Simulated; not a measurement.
# PrSi2Au2, r2SCAN: a self-consistent calculation at fixed positions

Program: an electronic-structure code (development build), plane waves with its own PAW datasets. The cell matches entry 1510459 of the Crystallography Open Database, at 0.982 times its volume per atom.

## Input

Lengths are in Å, energies in eV and positions fractional. Keys for the starting density, mixing and convergence are left out.

```yaml
crystal:
  lattice:
    - [0.0, 4.277342, 0.0]
    - [4.277342, 0.0, 0.0]
    - [2.138671, 2.138671, -5.064619]
  atoms:
    - { symbol: Pr, position: [0.0, 0.0, 0.0] }
    - { symbol: Si, position: [0.39, 0.39, 0.22] }
    - { symbol: Si, position: [0.61, 0.61, 0.78] }
    - { symbol: Au, position: [0.75, 0.25, 0.5] }
    - { symbol: Au, position: [0.25, 0.75, 0.5] }
kpoints:
  mp_grid: { grid: [5, 5, 4], shift: [0.5, 0.5, 0.5] }
magnetization:
  spin_polarized: false
scf:
  occupations: { method: gaussian, width: 0.0217 }
  lower_state_search: standard
hamiltonian:
  pseudopotentials: { kind: paw }
  xc: r2scan
basis:
  ecutwfc: 500
```

## Result

- Free energy: -34555.5519 eV per cell, -6911.1104 eV per atom (its zero depends on the PAW datasets)
- Energy extrapolated to zero smearing: -34555.5493 eV per cell
- Valence electrons: 59
- k-points at the start of the run: 30
- Spin: not polarised

Electrons near each atom are the smooth valence density's integral over a sphere (radii in Å: Pr 1.40, Si 1.40, Au 1.40). The spheres may overlap, only waves up to 11 Å⁻¹ are summed, and the values aren't ionic charges.

| Atom | Electrons |
|---|---|
| Pr 1 | 10.39 |
| Si 2 | 3.67 |
| Si 3 | 3.67 |
| Au 4 | 18.08 |
| Au 5 | 18.08 |

Long-wave Fourier components of the smooth valence density, as its integral over the cell times exp(-iG·r), in electrons:

| h k l | d, Å | Re | Im |
|---|---|---|---|
| 0 0 1 | 5.065 | -21.4 | 0.00 |
| 0 1 0 | 3.940 | 4.67 | 0.00 |
| 0 1 1 | 3.940 | 4.67 | 0.00 |
| 1 0 0 | 3.940 | 4.67 | 0.00 |
| 1 0 1 | 3.940 | 4.67 | 0.00 |
| 1 1 1 | 3.025 | -15.9 | 0.00 |
| 1 -1 0 | 3.025 | -15.9 | 0.00 |
| 0 1 2 | 2.650 | 5.14 | 0.00 |
| 0 1 -1 | 2.650 | 5.14 | 0.00 |
| 1 0 2 | 2.650 | 5.14 | 0.00 |
| 1 0 -1 | 2.650 | 5.14 | 0.00 |
| 1 1 0 | 2.597 | 25.0 | 0.00 |
| 1 1 2 | 2.597 | 25.0 | 0.00 |
| 1 -1 1 | 2.597 | 25.0 | 0.00 |

This state isn't known to be the ground state.
